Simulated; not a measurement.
# B2CeNi2Sb2, PBE: a self-consistent calculation at fixed positions

Program: an electronic-structure code (development build), plane waves with its own PAW datasets. The cell is a stack of two films. It was generated, and needn't be a real material.

## Input

Lengths are in Å, energies in eV and positions fractional. Keys for the starting density, mixing and convergence are left out.

```yaml
crystal:
  lattice:
    - [3.711708, -0.013701, -0.060546]
    - [1.871548, -4.295191, -0.015828]
    - [-0.128183, -0.026694, 7.971867]
  atoms:
    - { symbol: B, position: [0.633704, 0.891709, 0.129938] }
    - { symbol: B, position: [0.162745, 0.767325, 0.219056] }
    - { symbol: Ce, position: [0.914821, 0.298003, 0.159319] }
    - { symbol: Ni, position: [0.505605, 0.275077, 0.61137] }
    - { symbol: Ni, position: [0.486117, 0.276618, 0.898138] }
    - { symbol: Sb, position: [0.855832, 0.567546, 0.758062] }
    - { symbol: Sb, position: [0.22367, 0.92301, 0.470536] }
kpoints:
  mp_grid: { grid: [5, 4, 3], shift: [0.0, 0.5, 0.5] }
magnetization:
  spin_polarized: true
scf:
  occupations: { method: fermi_dirac }
hamiltonian:
  pseudopotentials: { kind: paw }
  xc: pbe
basis:
  ecutwfc: 420
```

## Result

- Free energy: -31533.0515 eV per cell, -4504.7216 eV per atom (its zero depends on the PAW datasets)
- Energy extrapolated to zero smearing: -31532.9548 eV per cell
- Valence electrons: 84
- k-points at the start of the run: 30
- Spin: collinear, with every site's spin moment under 0.01 μB

Electrons near each atom are the smooth valence density's integral over a sphere (radii in Å: B 1.15, Ce 1.40, Ni 1.38, Sb 1.40). The spheres may overlap, only waves up to 11 Å⁻¹ are summed, and the values aren't ionic charges.

| Atom | Electrons |
|---|---|
| B 1 | 2.63 |
| B 2 | 2.87 |
| Ce 3 | 9.65 |
| Ni 4 | 17.74 |
| Ni 5 | 17.79 |
| Sb 6 | 13.24 |
| Sb 7 | 13.24 |

Long-wave Fourier components of the smooth valence density, as its integral over the cell times exp(-iG·r), in electrons:

| h k l | d, Å | Re | Im |
|---|---|---|---|
| 0 0 1 | 7.969 | -4.15 | 19.2 |
| 0 1 0 | 4.288 | -5.60 | -24.5 |
| 0 0 2 | 3.984 | 1.52 | -4.30 |
| 0 1 1 | 3.787 | 2.63 | -21.1 |
| 0 1 -1 | 3.765 | -22.2 | 6.69 |
| 1 1 0 | 3.415 | 2.43 | 11.9 |
| 1 0 0 | 3.396 | -16.6 | -0.20 |
| 1 1 -1 | 3.170 | 10.3 | 13.5 |
| 1 0 -1 | 3.161 | 6.97 | 25.4 |
| 1 1 1 | 3.108 | -24.3 | -2.62 |
| 1 0 1 | 3.088 | -6.76 | -5.76 |
| 0 1 2 | 2.929 | 9.58 | -3.36 |
| 0 1 -2 | 2.909 | 18.9 | -7.36 |
| 0 0 3 | 2.656 | -11.0 | 10.8 |

This state isn't known to be the ground state. An open f shell has many self-consistent states, and a run often ends in a higher one.
